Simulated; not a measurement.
# Ag2Sb2Li4, PBEsol: a self-consistent calculation at fixed positions

Program: an electronic-structure code (development build), plane waves with its own PAW datasets. The cell is a slab in vacuum. It was generated, and needn't be a real material.

## Input

Lengths are in Å, energies in eV and positions fractional. Keys for the starting density, mixing and convergence are left out.

```yaml
crystal:
  lattice:
    - [4.569917, 0.0, 0.0]
    - [-2.283311, -3.960917, 0.0]
    - [0.0, 0.0, 20.432738]
  atoms:
    - { symbol: Ag, position: [0.088044, 0.965369, 0.164577] }
    - { symbol: Ag, position: [0.382875, 0.608881, 0.345908] }
    - { symbol: Sb, position: [0.049898, 0.923453, 0.023661] }
    - { symbol: Sb, position: [0.419518, 0.5824, 0.221196] }
    - { symbol: Li, position: [0.410918, 0.66982, 0.069664] }
    - { symbol: Li, position: [0.683062, 0.27945, 0.254286] }
    - { symbol: Li, position: [0.736783, 0.293376, 0.115599] }
    - { symbol: Li, position: [0.039191, 0.932908, 0.293398] }
kpoints:
  mp_grid: { grid: [5, 5, 1], shift: [0.0, 0.0, 0.0] }
magnetization:
  spin_polarized: false
scf:
  occupations: { method: methfessel_paxton, width: 0.0458 }
  lower_state_search: "off"
hamiltonian:
  pseudopotentials: { kind: paw }
  xc: pbesol
basis:
  ecutwfc: 420
```

## Result

- Free energy: -28672.5392 eV per cell, -3584.0674 eV per atom (its zero depends on the PAW datasets)
- Energy extrapolated to zero smearing: -28672.5386 eV per cell
- Valence electrons: 80
- k-points at the start of the run: 13
- Spin: not polarised

Electrons near each atom are the smooth valence density's integral over a sphere (radii in Å: Ag 1.40, Sb 1.40, Li 1.40). The spheres may overlap, only waves up to 11 Å⁻¹ are summed, and the values aren't ionic charges.

| Atom | Electrons |
|---|---|
| Ag 1 | 18.13 |
| Ag 2 | 18.00 |
| Sb 3 | 13.01 |
| Sb 4 | 13.29 |
| Li 5 | 2.74 |
| Li 6 | 2.90 |
| Li 7 | 2.61 |
| Li 8 | 2.71 |

Long-wave Fourier components of the smooth valence density, as its integral over the cell times exp(-iG·r), in electrons:

| h k l | d, Å | Re | Im |
|---|---|---|---|
| 0 0 1 | 20.433 | 20.3 | -57.4 |
| 0 0 2 | 10.216 | -18.0 | -11.5 |
| 0 0 3 | 6.811 | 5.99 | 0.61 |
| 0 0 4 | 5.108 | -0.96 | -1.35 |
| 0 0 5 | 4.087 | 15.8 | 10.7 |
| 0 1 0 | 3.961 | 3.13 | 21.5 |
| 1 0 0 | 3.959 | 1.62 | -23.8 |
| 1 -1 0 | 3.958 | 23.8 | 4.63 |
| 0 1 1 | 3.889 | 34.1 | 6.30 |
| 0 1 -1 | 3.889 | 5.08 | -1.92 |
| 1 0 1 | 3.887 | 0.60 | 3.76 |
| 1 0 -1 | 3.887 | 36.6 | -7.61 |
| 1 -1 1 | 3.885 | 19.4 | -33.5 |
| 1 -1 -1 | 3.885 | 1.64 | -1.56 |

This state isn't known to be the ground state.
